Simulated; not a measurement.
# Cs2Pr2Cd2Se6, r2SCAN: a self-consistent calculation at fixed positions

Program: an electronic-structure code (development build), plane waves with its own PAW datasets. The cell is a known structure type with other elements put in, at an estimated volume. It was generated, and needn't be a real material.

## Input

Lengths are in Å, energies in eV and positions fractional. Keys for the starting density, mixing and convergence are left out.

```yaml
crystal:
  lattice:
    - [4.3183, 0.0, 0.0]
    - [2.15915, -7.983184, 0.0]
    - [0.0, 0.0, -11.205016]
  atoms:
    - { symbol: Cs, position: [0.74314, 0.51372, 0.75] }
    - { symbol: Cs, position: [0.25686, 0.48628, 0.25] }
    - { symbol: Pr, position: [0.0, 0.0, 0.0] }
    - { symbol: Pr, position: [0.0, 0.0, 0.5] }
    - { symbol: Cd, position: [0.45454, 0.09092, 0.75] }
    - { symbol: Cd, position: [0.54546, 0.90908, 0.25] }
    - { symbol: Se, position: [0.37724, 0.24552, 0.95436] }
    - { symbol: Se, position: [0.62276, 0.75448, 0.45436] }
    - { symbol: Se, position: [0.62276, 0.75448, 0.04564] }
    - { symbol: Se, position: [0.37724, 0.24552, 0.54564] }
    - { symbol: Se, position: [0.06078, 0.87844, 0.75] }
    - { symbol: Se, position: [0.93922, 0.12156, 0.25] }
kpoints:
  mp_grid: { grid: [4, 3, 2], shift: [0.0, 0.0, 0.0] }
magnetization:
  spin_polarized: false
scf:
  occupations: { method: fermi_dirac }
  lower_state_search: standard
hamiltonian:
  pseudopotentials: { kind: paw }
  xc: r2scan
basis:
  ecutwfc: 500
```

## Result

- Free energy: -74690.7314 eV per cell, -6224.2276 eV per atom (its zero depends on the PAW datasets)
- Energy extrapolated to zero smearing: -74690.4090 eV per cell
- Valence electrons: 180
- k-points at the start of the run: 14
- Spin: not polarised

Electrons near each atom are the smooth valence density's integral over a sphere (radii in Å: Cs 1.40, Pr 1.40, Cd 1.40, Se 1.40). The spheres may overlap, only waves up to 11 Å⁻¹ are summed, and the values aren't ionic charges.

| Atom | Electrons |
|---|---|
| Cs 1 | 6.70 |
| Cs 2 | 6.70 |
| Pr 3 | 10.35 |
| Pr 4 | 10.35 |
| Cd 5 | 18.78 |
| Cd 6 | 18.78 |
| Se 7 | 15.09 |
| Se 8 | 15.09 |
| Se 9 | 15.09 |
| Se 10 | 15.09 |
| Se 11 | 15.11 |
| Se 12 | 15.11 |

Long-wave Fourier components of the smooth valence density, as its integral over the cell times exp(-iG·r), in electrons:

| h k l | d, Å | Re | Im |
|---|---|---|---|
| 0 1 0 | 7.983 | 62.5 | 0.00 |
| 0 1 1 | 6.502 | 14.7 | 0.00 |
| 0 1 -1 | 6.502 | -14.7 | 0.00 |
| 0 0 2 | 5.603 | -8.43 | 0.00 |
| 0 1 2 | 4.586 | -18.1 | 0.00 |
| 0 1 -2 | 4.586 | -18.1 | 0.00 |
| 1 0 0 | 4.168 | -28.3 | 0.00 |
| 1 1 0 | 4.168 | -28.3 | 0.00 |
| 0 2 0 | 3.992 | -12.4 | 0.00 |
| 1 0 1 | 3.907 | 19.1 | 0.00 |
| 1 0 -1 | 3.907 | -19.1 | 0.00 |
| 1 1 1 | 3.907 | -19.1 | 0.00 |
| 1 1 -1 | 3.907 | 19.1 | 0.00 |
| 0 2 1 | 3.760 | 5.11 | 0.00 |

This state isn't known to be the ground state.
